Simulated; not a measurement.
# ZnSr, r2SCAN: a self-consistent calculation at fixed positions

Program: an electronic-structure code (development build), plane waves with its own PAW datasets. The cell is a known structure type with other elements put in, at an estimated volume. It was generated, and needn't be a real material.

## Input

Lengths are in Å, energies in eV and positions fractional. Keys for the starting density, mixing and convergence are left out.

```yaml
crystal:
  lattice:
    - [3.850297, 0.0, 0.0]
    - [0.0, 3.850297, 0.0]
    - [0.0, 0.0, 3.850297]
  atoms:
    - { symbol: Zn, position: [0.0, 0.0, 0.0] }
    - { symbol: Sr, position: [0.5, 0.5, 0.5] }
kpoints:
  mp_grid: { grid: [5, 5, 5], shift: [0.5, 0.5, 0.5] }
magnetization:
  spin_polarized: false
scf:
  occupations: { method: fermi_dirac, width: 0.0536 }
  lower_state_search: "off"
hamiltonian:
  pseudopotentials: { kind: paw }
  xc: r2scan
basis:
  ecutwfc: 500
```

## Result

- Free energy: -6881.0608 eV per cell, -3440.5304 eV per atom (its zero depends on the PAW datasets)
- Energy extrapolated to zero smearing: -6881.0496 eV per cell
- Valence electrons: 22
- k-points at the start of the run: 10
- Spin: not polarised

Electrons near each atom are the smooth valence density's integral over a sphere (radii in Å: Zn 1.40, Sr 1.40). The spheres may overlap, only waves up to 11 Å⁻¹ are summed, and the values aren't ionic charges.

| Atom | Electrons |
|---|---|
| Zn 1 | 11.12 |
| Sr 2 | 7.98 |

Long-wave Fourier components of the smooth valence density, as the integral over the cell of the density times exp(-iG·r), in electrons:

| h k l | d, Å | Re | Im |
|---|---|---|---|
| 0 0 1 | 3.850 | 3.66 | 0.00 |
| 0 1 0 | 3.850 | 3.66 | 0.00 |
| 1 0 0 | 3.850 | 3.66 | 0.00 |
| 0 1 1 | 2.723 | 12.0 | 0.00 |
| 0 1 -1 | 2.723 | 12.0 | 0.00 |
| 1 0 1 | 2.723 | 12.0 | 0.00 |
| 1 0 -1 | 2.723 | 12.0 | 0.00 |
| 1 1 0 | 2.723 | 12.0 | 0.00 |
| 1 -1 0 | 2.723 | 12.0 | 0.00 |
| 1 1 1 | 2.223 | 3.88 | 0.00 |
| 1 1 -1 | 2.223 | 3.88 | 0.00 |
| 1 -1 1 | 2.223 | 3.88 | 0.00 |
| 1 -1 -1 | 2.223 | 3.88 | 0.00 |
| 0 0 2 | 1.925 | 8.29 | 0.00 |

This state isn't known to be the ground state.
